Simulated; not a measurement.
# Ag6Te4Rb2, LDA: a self-consistent calculation at fixed positions

Program: an electronic-structure code (development build), plane waves with its own PAW datasets. The cell is a slab in vacuum. It was generated, and needn't be a real material.

## Input

Lengths are in Å, energies in eV and positions fractional. Keys for the starting density, mixing and convergence are left out.

```yaml
crystal:
  lattice:
    - [9.092076, 0.0, 0.0]
    - [3.653514, -8.316997, 0.0]
    - [0.0, 0.0, 14.251801]
  atoms:
    - { symbol: Ag, position: [0.565287, 0.355832, 0.039829] }
    - { symbol: Ag, position: [0.528395, 0.515684, 0.238294] }
    - { symbol: Te, position: [0.843366, 0.899841, 0.300319] }
    - { symbol: Te, position: [0.288677, 0.813151, 0.277619] }
    - { symbol: Te, position: [0.334822, 0.265428, 0.202043] }
    - { symbol: Te, position: [0.709786, 0.563987, 0.079417] }
    - { symbol: Ag, position: [0.632622, 0.015258, 0.146344] }
    - { symbol: Ag, position: [0.445911, 0.806633, 0.121677] }
    - { symbol: Rb, position: [0.972068, 0.178948, 0.166114] }
    - { symbol: Rb, position: [0.078035, 0.681582, 0.094573] }
    - { symbol: Ag, position: [0.363116, 0.177323, 0.01748] }
    - { symbol: Ag, position: [0.689932, 0.684654, 0.258432] }
kpoints:
  mp_grid: { grid: [2, 2, 1], shift: [0.5, 0.5, 0.0] }
magnetization:
  spin_polarized: false
scf:
  occupations: { method: gaussian, width: 0.0186 }
  lower_state_search: "off"
hamiltonian:
  pseudopotentials: { kind: paw }
  xc: lda
basis:
  ecutwfc: 420
```

## Result

- Free energy: -78394.6740 eV per cell, -6532.8895 eV per atom (its zero depends on the PAW datasets)
- Energy extrapolated to zero smearing: -78394.6739 eV per cell
- Valence electrons: 196
- k-points at the start of the run: 2
- Spin: not polarised

Electrons near each atom are the smooth valence density's integral over a sphere (radii in Å: Ag 1.40, Te 1.40, Rb 1.40). The spheres may overlap, only waves up to 11 Å⁻¹ are summed, and the values aren't ionic charges.

| Atom | Electrons |
|---|---|
| Ag 1 | 17.90 |
| Ag 2 | 18.02 |
| Te 3 | 14.02 |
| Te 4 | 14.07 |
| Te 5 | 14.00 |
| Te 6 | 14.15 |
| Ag 7 | 17.93 |
| Ag 8 | 18.12 |
| Rb 9 | 7.44 |
| Rb 10 | 7.43 |
| Ag 11 | 17.91 |
| Ag 12 | 18.04 |

Long-wave Fourier components of the smooth valence density, as its integral over the cell times exp(-iG·r), in electrons:

| h k l | d, Å | Re | Im |
|---|---|---|---|
| 0 0 1 | 14.252 | 83.5 | -136 |
| 1 0 0 | 8.324 | -73.3 | 18.0 |
| 0 1 0 | 8.317 | -1.26 | 16.7 |
| 1 1 0 | 7.610 | -5.88 | -6.51 |
| 1 0 1 | 7.188 | -27.6 | 45.8 |
| 1 0 -1 | 7.188 | -62.5 | -42.5 |
| 0 1 1 | 7.183 | 24.5 | -22.9 |
| 0 1 -1 | 7.183 | -37.4 | -19.0 |
| 0 0 2 | 7.126 | -36.4 | -67.8 |
| 1 1 1 | 6.713 | -21.0 | -1.78 |
| 1 1 -1 | 6.713 | -1.11 | -0.73 |
| 1 0 2 | 5.413 | 5.91 | 26.1 |
| 1 0 -2 | 5.413 | -5.43 | -46.4 |
| 0 1 2 | 5.411 | -13.4 | -37.9 |

This state isn't known to be the ground state.
